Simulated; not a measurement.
# LuKS2MgBIr2, r2SCAN: a self-consistent calculation at fixed positions

Program: an electronic-structure code (development build), plane waves with its own PAW datasets. The cell is a stack of two films. It was generated, and needn't be a real material.

## Input

Lengths are in Å, energies in eV and positions fractional. Keys for the starting density, mixing and convergence are left out.

```yaml
crystal:
  lattice:
    - [3.907343, -0.025671, 0.016521]
    - [1.93144, 3.471749, 0.00685]
    - [0.047982, -0.00473, 11.585572]
  atoms:
    - { symbol: Lu, position: [0.409462, 0.826915, 0.218774] }
    - { symbol: K, position: [0.074168, 0.491055, 0.528482] }
    - { symbol: S, position: [0.722752, 0.173803, 0.342378] }
    - { symbol: S, position: [0.065535, 0.507605, 0.093165] }
    - { symbol: Mg, position: [0.594987, 0.55557, 0.699489] }
    - { symbol: B, position: [0.265703, 0.222312, 0.849061] }
    - { symbol: Ir, position: [0.591187, 0.551776, 0.912543] }
    - { symbol: Ir, position: [0.926139, 0.90039, 0.769314] }
kpoints:
  mp_grid: { grid: [5, 5, 2], shift: [0.0, 0.5, 0.0] }
magnetization:
  spin_polarized: false
scf:
  occupations: { method: gaussian, width: 0.0124 }
  lower_state_search: "off"
hamiltonian:
  pseudopotentials: { kind: paw }
  xc: r2scan
basis:
  ecutwfc: 500
```

## Result

- Free energy: -44081.3054 eV per cell, -5510.1632 eV per atom (its zero depends on the PAW datasets)
- Energy extrapolated to zero smearing: -44081.3050 eV per cell
- Valence electrons: 93
- k-points at the start of the run: 26
- Spin: not polarised

Electrons near each atom are the smooth valence density's integral over a sphere (radii in Å: Lu 1.40, K 1.40, S 1.32, Mg 1.40, B 1.15, Ir 1.40). The spheres may overlap, only waves up to 11 Å⁻¹ are summed, and the values aren't ionic charges.

| Atom | Electrons |
|---|---|
| Lu 1 | 22.82 |
| K 2 | 7.95 |
| S 3 | 5.45 |
| S 4 | 5.38 |
| Mg 5 | 9.70 |
| B 6 | 2.47 |
| Ir 7 | 15.85 |
| Ir 8 | 16.14 |

Long-wave Fourier components of the smooth valence density, as its integral over the cell times exp(-iG·r), in electrons:

| h k l | d, Å | Re | Im |
|---|---|---|---|
| 0 0 1 | 11.585 | 12.5 | 6.22 |
| 0 0 2 | 5.793 | -29.1 | 2.49 |
| 0 0 3 | 3.862 | -13.5 | 11.4 |
| 0 1 0 | 3.484 | -6.96 | 24.5 |
| 1 0 0 | 3.427 | -13.7 | 3.34 |
| 1 1 0 | 3.389 | 11.1 | -17.5 |
| 0 1 -1 | 3.337 | -5.85 | 18.9 |
| 0 1 1 | 3.336 | 2.28 | -4.46 |
| 1 0 1 | 3.293 | -27.9 | 14.9 |
| 1 0 -1 | 3.279 | 7.86 | -12.4 |
| 1 1 1 | 3.259 | -9.22 | -1.33 |
| 1 1 -1 | 3.247 | 20.6 | -18.3 |
| 0 1 -2 | 2.987 | -26.6 | -19.0 |
| 0 1 2 | 2.985 | -13.7 | -19.3 |

This state isn't known to be the ground state.
